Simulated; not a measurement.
# K2Au4, HSE06: a self-consistent calculation at fixed positions

Program: an electronic-structure code (development build), plane waves with its own PAW datasets. The cell is a known structure type with other elements put in, at an estimated volume. It was generated, and needn't be a real material.

## Input

Lengths are in Å, energies in eV and positions fractional. Keys for the starting density, mixing and convergence are left out.

```yaml
crystal:
  lattice:
    - [0.0, 4.241979, 4.241979]
    - [4.241979, 0.0, 4.241979]
    - [4.241979, 4.241979, 0.0]
  atoms:
    - { symbol: K, position: [0.0, 0.0, 0.0] }
    - { symbol: K, position: [0.25, 0.25, 0.25] }
    - { symbol: Au, position: [0.625, 0.625, 0.625] }
    - { symbol: Au, position: [0.125, 0.625, 0.625] }
    - { symbol: Au, position: [0.625, 0.625, 0.125] }
    - { symbol: Au, position: [0.625, 0.125, 0.625] }
kpoints:
  mp_grid: { grid: [2, 2, 2], shift: [0, 0, 0] }
magnetization:
  spin_polarized: false
scf:
  occupations: { method: fermi_dirac }
hamiltonian:
  pseudopotentials: { kind: paw }
  xc: hse06
basis:
  ecutwfc: 420
```

## Result

The hybrid ran on the mesh above. Its free energy and density were then corrected to a 4×4×4 mesh, by adding the change that a PBE run showed between the two meshes.

- Free energy: -55687.5204 eV per cell, -9281.2534 eV per atom (its zero depends on the PAW datasets)
- Valence electrons: 94
- k-points at the start of the run: 3
- Spin: not polarised

Electrons near each atom are the smooth valence density's integral over a sphere (radii in Å: K 1.40, Au 1.40). The spheres may overlap, only waves up to 11 Å⁻¹ are summed, and the values aren't ionic charges.

| Atom | Electrons |
|---|---|
| K 1 | 7.85 |
| K 2 | 7.85 |
| Au 3 | 17.73 |
| Au 4 | 17.73 |
| Au 5 | 17.73 |
| Au 6 | 17.73 |

Long-wave Fourier components of the smooth valence density, as the integral over the cell of the density times exp(-iG·r), in electrons:

| h k l | d, Å | Re | Im |
|---|---|---|---|
| 0 0 1 | 4.898 | -15.4 | 15.4 |
| 0 1 0 | 4.898 | -15.4 | 15.4 |
| 1 0 0 | 4.898 | -15.4 | 15.4 |
| 1 1 1 | 4.898 | -15.4 | -15.4 |
| 0 1 -1 | 2.999 | 10.0 | 0.00 |
| 1 0 -1 | 2.999 | 10.0 | 0.00 |
| 1 1 2 | 2.999 | 10.0 | 0.00 |
| 1 2 1 | 2.999 | 10.0 | 0.00 |
| 1 -1 0 | 2.999 | 10.0 | 0.00 |
| 2 1 1 | 2.999 | 10.0 | 0.00 |
| 0 1 2 | 2.558 | 18.4 | 18.4 |
| 0 2 1 | 2.558 | 18.4 | 18.4 |
| 1 0 2 | 2.558 | 18.4 | 18.4 |
| 1 1 -1 | 2.558 | 18.4 | -18.4 |

This state isn't known to be the ground state.
